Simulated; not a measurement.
# P2Ag2K4, a composed functional: a self-consistent calculation at fixed positions

Program: an electronic-structure code (development build), plane waves with its own PAW datasets. The cell is strained, with displaced atoms. It was generated, and needn't be a real material.

## Input

Lengths are in Å, energies in eV and positions fractional. Keys for the starting density, mixing and convergence are left out.

```yaml
crystal:
  lattice:
    - [4.786359, 3.711642, 0.023026]
    - [4.808457, -3.739827, -0.001803]
    - [-0.012898, -0.019246, -5.773029]
  atoms:
    - { symbol: P, position: [0.243011, 0.760724, 0.755439] }
    - { symbol: P, position: [0.730217, 0.275657, 0.195602] }
    - { symbol: Ag, position: [0.523917, 0.53185, 0.998259] }
    - { symbol: Ag, position: [0.504934, 0.511533, 0.463041] }
    - { symbol: K, position: [0.684233, 0.96946, 0.749282] }
    - { symbol: K, position: [0.287577, 0.030643, 0.224356] }
    - { symbol: K, position: [0.965525, 0.696697, 0.230606] }
    - { symbol: K, position: [0.01215, 0.287924, 0.748789] }
kpoints:
  mp_grid: { grid: [2, 2, 2], shift: [0, 0, 0] }
magnetization:
  spin_polarized: false
scf:
  occupations: { method: fermi_dirac }
hamiltonian:
  pseudopotentials: { kind: paw }
  xc: { exchange: pbesol, correlation: pbesol, exx: { coeff: 0.354 } }
basis:
  ecutwfc: 420
```

## Result

The hybrid ran on the mesh above. Its free energy and density were then corrected to a 3×3×3 mesh, by adding the change that a PBEsol run showed between the two meshes.

- Free energy: -22709.0558 eV per cell, -2838.6320 eV per atom (its zero depends on the PAW datasets)
- Valence electrons: 84
- k-points at the start of the run: 8
- Spin: not polarised

Electrons near each atom are the smooth valence density's integral over a sphere (radii in Å: P 1.39, Ag 1.40, K 1.40). The spheres may overlap, only waves up to 11 Å⁻¹ are summed, and the values aren't ionic charges.

| Atom | Electrons |
|---|---|
| P 1 | 4.53 |
| P 2 | 5.03 |
| Ag 3 | 18.57 |
| Ag 4 | 18.26 |
| K 5 | 7.87 |
| K 6 | 7.87 |
| K 7 | 7.87 |
| K 8 | 7.88 |

Long-wave Fourier components of the smooth valence density, as the integral over the cell of the density times exp(-iG·r), in electrons:

| h k l | d, Å | Re | Im |
|---|---|---|---|
| 0 1 0 | 5.902 | -23.5 | 4.46 |
| 1 0 0 | 5.868 | -24.0 | 3.61 |
| 0 0 1 | 5.773 | 3.94 | -3.28 |
| 1 1 0 | 4.797 | 25.8 | -8.68 |
| 0 1 1 | 4.132 | 4.28 | 6.26 |
| 1 0 -1 | 4.132 | 4.00 | -1.01 |
| 0 1 -1 | 4.122 | -3.39 | -3.06 |
| 1 0 1 | 4.099 | -3.75 | 4.85 |
| 1 -1 0 | 3.726 | 20.1 | 0.02 |
| 1 1 -1 | 3.698 | -0.33 | -1.04 |
| 1 1 1 | 3.682 | -0.09 | -6.43 |
| 1 -1 -1 | 3.140 | 20.2 | 2.58 |
| 1 -1 1 | 3.121 | -21.1 | -5.78 |
| 0 2 0 | 2.951 | 21.5 | -6.71 |

This state isn't known to be the ground state.
